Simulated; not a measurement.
# La2Si4Al2, r2SCAN: a self-consistent calculation at fixed positions

Program: an electronic-structure code (development build), plane waves with its own PAW datasets. The cell matches entry 7222181 of the Crystallography Open Database, at 1.041 times its volume per atom.

## Input

Lengths are in Å, energies in eV and positions fractional. Keys for the starting density, mixing and convergence are left out.

```yaml
crystal:
  lattice:
    - [2.12634, 3.682926, 0.0]
    - [-2.12634, 3.682926, 0.0]
    - [0.0, 0.0, 11.591492]
  atoms:
    - { symbol: La, position: [0.0, 0.0, 0.1867] }
    - { symbol: La, position: [0.0, 0.0, 0.8133] }
    - { symbol: Si, position: [0.3333, 0.3334, 0.9935] }
    - { symbol: Si, position: [0.6667, 0.6666, 0.0065] }
    - { symbol: Si, position: [0.3333, 0.3334, 0.3593] }
    - { symbol: Si, position: [0.6667, 0.6666, 0.6407] }
    - { symbol: Al, position: [0.3333, 0.3334, 0.583] }
    - { symbol: Al, position: [0.6667, 0.6666, 0.417] }
kpoints:
  mp_grid: { grid: [5, 5, 2], shift: [0.0, 0.0, 0.0] }
magnetization:
  spin_polarized: false
scf:
  occupations: { method: fermi_dirac, width: 0.0342 }
  lower_state_search: "off"
hamiltonian:
  pseudopotentials: { kind: paw }
  xc: r2scan
basis:
  ecutwfc: 500
```

## Result

- Free energy: -16170.7677 eV per cell, -2021.3460 eV per atom (its zero depends on the PAW datasets)
- Energy extrapolated to zero smearing: -16170.7547 eV per cell
- Valence electrons: 44
- k-points at the start of the run: 18
- Spin: not polarised

Electrons near each atom are the smooth valence density's integral over a sphere (radii in Å: La 1.40, Si 1.40, Al 1.40). The spheres may overlap, only waves up to 11 Å⁻¹ are summed, and the values aren't ionic charges.

| Atom | Electrons |
|---|---|
| La 1 | 8.19 |
| La 2 | 8.19 |
| Si 3 | 3.40 |
| Si 4 | 3.40 |
| Si 5 | 3.45 |
| Si 6 | 3.45 |
| Al 7 | 2.07 |
| Al 8 | 2.07 |

Long-wave Fourier components of the smooth valence density, as its integral over the cell times exp(-iG·r), in electrons:

| h k l | d, Å | Re | Im |
|---|---|---|---|
| 0 0 1 | 11.591 | 5.87 | 0.00 |
| 0 0 2 | 5.796 | -4.72 | 0.00 |
| 0 0 3 | 3.864 | -3.55 | 0.00 |
| 0 1 0 | 3.683 | 6.21 | 0.00 |
| 1 0 0 | 3.683 | 6.21 | 0.00 |
| 1 1 0 | 3.683 | 6.21 | 0.00 |
| 0 1 1 | 3.510 | 2.73 | 0.00 |
| 0 1 -1 | 3.510 | 5.43 | 0.00 |
| 1 1 1 | 3.510 | 5.43 | 0.00 |
| 1 1 -1 | 3.510 | 2.73 | 0.00 |
| 1 0 1 | 3.510 | 2.73 | 0.00 |
| 1 0 -1 | 3.510 | 5.43 | 0.00 |
| 0 1 2 | 3.108 | -5.59 | 0.00 |
| 0 1 -2 | 3.108 | -8.52 | 0.00 |

This state isn't known to be the ground state.
